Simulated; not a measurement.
# Ni2H2Y, PBE: a self-consistent calculation at fixed positions

Program: an electronic-structure code (development build), plane waves with its own PAW datasets. The cell is a known structure type with other elements put in, then strained and with its atoms displaced. It was generated, and needn't be a real material.

## Input

Lengths are in Å, energies in eV and positions fractional. Keys for the starting density, mixing and convergence are left out.

```yaml
crystal:
  lattice:
    - [3.72026, 0.029246, 0.011904]
    - [-1.834802, 3.207328, 0.00958]
    - [0.012153, 0.01831, 3.918668]
  atoms:
    - { symbol: Ni, position: [0.327573, 0.679027, 0.495436] }
    - { symbol: Ni, position: [0.668498, 0.342823, 0.507513] }
    - { symbol: H, position: [0.673676, 0.323405, 0.006046] }
    - { symbol: H, position: [0.319103, 0.657551, 0.007117] }
    - { symbol: "Y", position: [0.008168, 0.000971, 0.999848] }
kpoints:
  mp_grid: { grid: [6, 6, 5], shift: [0.0, 0.5, 0.5] }
magnetization:
  spin_polarized: false
scf:
  occupations: { method: fermi_dirac }
  lower_state_search: "off"
hamiltonian:
  pseudopotentials: { kind: paw }
  xc: pbe
basis:
  ecutwfc: 420
```

## Result

- Free energy: -15560.3495 eV per cell, -3112.0699 eV per atom (its zero depends on the PAW datasets)
- Energy extrapolated to zero smearing: -15560.2975 eV per cell
- Valence electrons: 49
- k-points at the start of the run: 90
- Spin: not polarised

Electrons near each atom are the smooth valence density's integral over a sphere (radii in Å: Ni 1.38, H 0.66, Y 1.40). The spheres may overlap, only waves up to 11 Å⁻¹ are summed, and the values aren't ionic charges.

| Atom | Electrons |
|---|---|
| Ni 1 | 18.30 |
| Ni 2 | 18.29 |
| H 3 | 0.70 |
| H 4 | 0.70 |
| Y 5 | 9.11 |

Long-wave Fourier components of the smooth valence density, as its integral over the cell times exp(-iG·r), in electrons:

| h k l | d, Å | Re | Im |
|---|---|---|---|
| 0 0 1 | 3.918 | -21.8 | 0.22 |
| 1 0 0 | 3.244 | -8.38 | -0.48 |
| 0 1 0 | 3.221 | -8.80 | 0.87 |
| 1 -1 0 | 3.200 | -9.90 | -1.43 |
| 1 0 1 | 2.511 | 14.6 | -0.17 |
| 0 1 1 | 2.500 | 16.4 | -1.04 |
| 1 0 -1 | 2.486 | 16.1 | 0.02 |
| 1 -1 1 | 2.479 | 17.1 | 0.85 |
| 1 -1 -1 | 2.478 | 15.5 | 0.90 |
| 0 1 -1 | 2.477 | 14.7 | -0.76 |
| 0 0 2 | 1.959 | 24.1 | -0.45 |
| 1 1 0 | 1.873 | 23.0 | -1.18 |
| 2 -1 0 | 1.860 | 22.7 | 1.59 |
| 1 -2 0 | 1.847 | 22.4 | 2.74 |

This state isn't known to be the ground state.
